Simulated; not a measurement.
# Pd3Li8O8, r2SCAN: a self-consistent calculation at fixed positions

Program: an electronic-structure code (development build), plane waves with its own PAW datasets. The cell is a crystal's, with a point defect. It was generated, and needn't be a real material.

## Input

Lengths are in Å, energies in eV and positions fractional. Keys for the starting density, mixing and convergence are left out.

```yaml
crystal:
  lattice:
    - [2.156375, 4.632569, 4.876651]
    - [3.695236, -5.929444, 0.010929]
    - [1.91152, 1.531119, -4.766279]
  atoms:
    - { symbol: Pd, position: [0.012933, 0.997652, 0.011359], spin: 1.0 }
    - { symbol: Pd, position: [0.500237, 0.49458, 0.537385], spin: 1.0 }
    - { symbol: Pd, position: [0.770958, 0.245819, 0.762979], spin: 1.0 }
    - { symbol: Li, position: [0.192997, 0.080767, 0.663752] }
    - { symbol: Li, position: [0.710657, 0.554021, 0.170969] }
    - { symbol: Li, position: [0.951258, 0.316938, 0.429924] }
    - { symbol: Li, position: [0.469565, 0.81662, 0.898449] }
    - { symbol: Li, position: [0.548757, 0.204296, 0.08508] }
    - { symbol: Li, position: [0.05185, 0.708232, 0.602321] }
    - { symbol: Li, position: [0.307015, 0.45425, 0.843966] }
    - { symbol: Li, position: [0.763721, 0.912618, 0.281371] }
    - { symbol: O, position: [0.71649, 0.409906, 0.455323] }
    - { symbol: O, position: [0.245436, 0.885288, 0.956044] }
    - { symbol: O, position: [0.00945, 0.185155, 0.725401] }
    - { symbol: O, position: [0.491716, 0.658999, 0.199886] }
    - { symbol: O, position: [0.51796, 0.323939, 0.748498] }
    - { symbol: O, position: [0.033911, 0.845375, 0.3142] }
    - { symbol: O, position: [0.759034, 0.077881, 0.997438] }
    - { symbol: O, position: [0.277899, 0.599079, 0.546109] }
kpoints:
  mp_grid: { grid: [3, 3, 4], shift: [0.0, 0.0, 0.5] }
magnetization:
  spin_polarized: true
scf:
  occupations: { method: fermi_dirac, width: 0.0637 }
hamiltonian:
  pseudopotentials: { kind: paw }
  xc: r2scan
total_charge: 1
basis:
  ecutwfc: 500
```

## Result

- Free energy: -27152.5072 eV per cell, -1429.0793 eV per atom (its zero depends on the PAW datasets)
- Energy extrapolated to zero smearing: -27152.4554 eV per cell
- Valence electrons: 125
- k-points at the start of the run: 18
- Spin: collinear
- Total spin moment of the cell: about 3.0 μB

Electrons near each atom are the smooth valence density's integral over a sphere (radii in Å: Pd 1.40, Li 1.40, O 0.95). The spheres may overlap, only waves up to 11 Å⁻¹ are summed, and the values aren't ionic charges. The spin moments are the program's own, from other spheres that don't overlap.

| Atom | Electrons | Spin moment, μB |
|---|---|---|
| Pd 1 | 17.34 | 0.28 |
| Pd 2 | 18.02 | 0.38 |
| Pd 3 | 17.98 | 0.18 |
| Li 4 | 3.52 | 0.00 |
| Li 5 | 3.37 | 0.00 |
| Li 6 | 3.26 | 0.00 |
| Li 7 | 3.52 | 0.00 |
| Li 8 | 3.09 | 0.00 |
| Li 9 | 3.45 | 0.00 |
| Li 10 | 3.49 | 0.00 |
| Li 11 | 3.37 | 0.00 |
| O 12 | 5.71 | 0.06 |
| O 13 | 5.49 | 0.35 |
| O 14 | 5.72 | 0.09 |
| O 15 | 5.56 | 0.29 |
| O 16 | 5.85 | 0.20 |
| O 17 | 5.57 | 0.26 |
| O 18 | 5.81 | 0.08 |
| O 19 | 5.54 | 0.41 |

Long-wave Fourier components of the smooth valence density, as its integral over the cell times exp(-iG·r), in electrons:

| h k l | d, Å | Re | Im |
|---|---|---|---|
| 0 1 0 | 6.282 | -0.21 | -15.2 |
| 1 0 0 | 6.031 | -0.18 | 13.4 |
| 1 -1 0 | 5.785 | 15.1 | 0.50 |
| 0 0 1 | 4.971 | 1.16 | 19.6 |
| 1 0 -1 | 4.807 | 21.4 | 2.93 |
| 0 1 -1 | 4.362 | 13.1 | 3.86 |
| 1 -1 -1 | 4.119 | 1.86 | 16.2 |
| 1 1 0 | 3.633 | 61.1 | -2.68 |
| 1 1 -1 | 3.574 | -0.35 | -16.2 |
| 0 1 1 | 3.556 | 63.9 | -1.70 |
| 1 -1 1 | 3.497 | -5.81 | -8.49 |
| 1 -2 0 | 3.472 | -2.37 | -11.2 |
| 2 -1 0 | 3.344 | -2.60 | -13.2 |
| 1 0 1 | 3.285 | 13.0 | -0.24 |

This state isn't known to be the ground state.
